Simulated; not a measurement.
# Pt2Mo6, r2SCAN: a self-consistent calculation at fixed positions

Program: an electronic-structure code (development build), plane waves with its own PAW datasets. The cell is a known structure type with other elements put in, at an estimated volume. It was generated, and needn't be a real material.

## Input

Lengths are in Å, energies in eV and positions fractional. Keys for the starting density, mixing and convergence are left out.

```yaml
crystal:
  lattice:
    - [4.55673742, 0.0, 0.0]
    - [-2.27836821, 3.94625239, 0.0]
    - [0.0, 0.0, 8.04414621]
  atoms:
    - { symbol: Pt, position: [0.3333, 0.6667, 0.25] }
    - { symbol: Pt, position: [0.6666, 0.3333, 0.75] }
    - { symbol: Mo, position: [0.0, 0.0, 0.25] }
    - { symbol: Mo, position: [0.0, 0.0, 0.75] }
    - { symbol: Mo, position: [0.3333, 0.6667, 0.583] }
    - { symbol: Mo, position: [0.6666, 0.3333, 0.083] }
    - { symbol: Mo, position: [0.3333, 0.6667, 0.917] }
    - { symbol: Mo, position: [0.6667, 0.3334, 0.417] }
kpoints:
  mp_grid: { grid: [5, 5, 3], shift: [0.0, 0.0, 0.5] }
magnetization:
  spin_polarized: false
scf:
  occupations: { method: fermi_dirac, width: 0.0217 }
  lower_state_search: "off"
hamiltonian:
  pseudopotentials: { kind: paw }
  xc: r2scan
basis:
  ecutwfc: 500
```

## Result

- Free energy: -54875.9346 eV per cell, -6859.4918 eV per atom (its zero depends on the PAW datasets)
- Energy extrapolated to zero smearing: -54875.9335 eV per cell
- Valence electrons: 120
- k-points at the start of the run: 38
- Spin: not polarised

Electrons near each atom are the smooth valence density's integral over a sphere (radii in Å: Pt 1.40, Mo 1.40). The spheres may overlap, only waves up to 11 Å⁻¹ are summed, and the values aren't ionic charges.

| Atom | Electrons |
|---|---|
| Pt 1 | 17.27 |
| Pt 2 | 17.27 |
| Mo 3 | 12.48 |
| Mo 4 | 12.48 |
| Mo 5 | 12.51 |
| Mo 6 | 12.51 |
| Mo 7 | 12.51 |
| Mo 8 | 12.51 |

Long-wave Fourier components of the smooth valence density, as its integral over the cell times exp(-iG·r), in electrons:

| h k l | d, Å | Re | Im |
|---|---|---|---|
| 0 0 2 | 4.022 | -26.9 | 0.00 |
| 0 1 0 | 3.946 | -13.3 | 0.00 |
| 1 0 0 | 3.946 | -13.3 | -0.01 |
| 1 -1 0 | 3.946 | -13.3 | -0.01 |
| 0 1 1 | 3.543 | 6.00 | 0.00 |
| 0 1 -1 | 3.543 | -5.98 | 0.00 |
| 1 0 1 | 3.543 | -5.99 | -0.01 |
| 1 0 -1 | 3.543 | 5.98 | 0.00 |
| 1 -1 1 | 3.543 | 5.99 | 0.00 |
| 1 -1 -1 | 3.543 | -5.99 | 0.00 |
| 0 1 2 | 2.817 | -11.2 | 0.00 |
| 0 1 -2 | 2.817 | -11.2 | 0.00 |
| 1 0 2 | 2.817 | -11.1 | 0.01 |
| 1 0 -2 | 2.817 | -11.1 | 0.00 |

This state isn't known to be the ground state.
